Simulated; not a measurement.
# S2KFe, PBE: a self-consistent calculation at fixed positions

Program: an electronic-structure code (development build), plane waves with its own PAW datasets. The cell is a known structure type with other elements put in, at an estimated volume. It was generated, and needn't be a real material.

## Input

Lengths are in Å, energies in eV and positions fractional. Keys for the starting density, mixing and convergence are left out.

```yaml
crystal:
  lattice:
    - [3.57887435, 0.0, 0.0]
    - [-1.78943767, 3.09939626, 0.0]
    - [0.0, -2.06626087, 6.97705464]
  atoms:
    - { symbol: S, position: [0.276, 0.552, 0.828] }
    - { symbol: S, position: [0.724, 0.448, 0.172] }
    - { symbol: K, position: [0.5, 0.0, 0.5] }
    - { symbol: Fe, position: [0.0, 0.0, 0.0], spin: 4, spin_axis: [1.0, 0.0, 0.0] }
kpoints:
  mp_grid: { grid: [6, 6, 3], shift: [0.0, 0.5, 0.0] }
magnetization:
  noncollinear: true
  spin_orbit: false
  spin_spiral: { q: [0.5, 0.0, 0.0] }
scf:
  occupations: { method: gaussian, width: 0.0375 }
hamiltonian:
  pseudopotentials: { kind: paw }
  xc: pbe
basis:
  ecutwfc: 420
```

## Result

- Free energy: -7824.7536 eV per cell, -1956.1884 eV per atom (its zero depends on the PAW datasets)
- Energy extrapolated to zero smearing: -7824.7527 eV per cell
- Valence electrons: 37
- k-points at the start of the run: 54
- Spin: spinor wavefunctions

Electrons near each atom are the smooth valence density's integral over a sphere (radii in Å: S 1.32, K 1.40, Fe 1.40). The spheres may overlap, only waves up to 11 Å⁻¹ are summed, and the values aren't ionic charges. The spin moments are the program's own, under a smooth weight round each atom that overlaps its neighbours', so an atom can show some of a neighbour's spin and they needn't add up to the total. Each is in the spiral's frame at its atom.

| Atom | Electrons | Spin moment (x, y, z), μB |
|---|---|---|
| S 1 | 5.37 | 0.01, -0.01, 0.00 |
| S 2 | 5.37 | 0.01, 0.01, 0.00 |
| K 3 | 7.89 | 0.00, 0.00, 0.00 |
| Fe 4 | 15.74 | 1.35, 0.00, 0.00 |

Long-wave Fourier components of the smooth valence density, as the integral over the cell of the density times exp(-iG·r), in electrons:

| h k l | d, Å | Re | Im |
|---|---|---|---|
| 0 0 1 | 6.977 | 12.0 | 0.00 |
| 0 0 2 | 3.489 | 14.2 | 0.00 |
| 0 1 -1 | 3.066 | 5.52 | 0.00 |
| 1 0 0 | 3.066 | 5.48 | 0.00 |
| 1 -1 0 | 3.066 | 5.52 | 0.00 |
| 0 1 0 | 2.972 | 11.4 | 0.00 |
| 1 0 -1 | 2.972 | 11.4 | 0.00 |
| 1 -1 1 | 2.972 | 11.4 | 0.00 |
| 1 -1 -1 | 2.667 | 18.5 | 0.00 |
| 0 1 -2 | 2.667 | 18.5 | 0.00 |
| 1 0 1 | 2.667 | 18.4 | 0.00 |
| 0 1 1 | 2.491 | 3.44 | 0.00 |
| 1 0 -2 | 2.491 | 3.44 | 0.00 |
| 1 -1 2 | 2.491 | 3.45 | 0.00 |

This state isn't known to be the ground state.
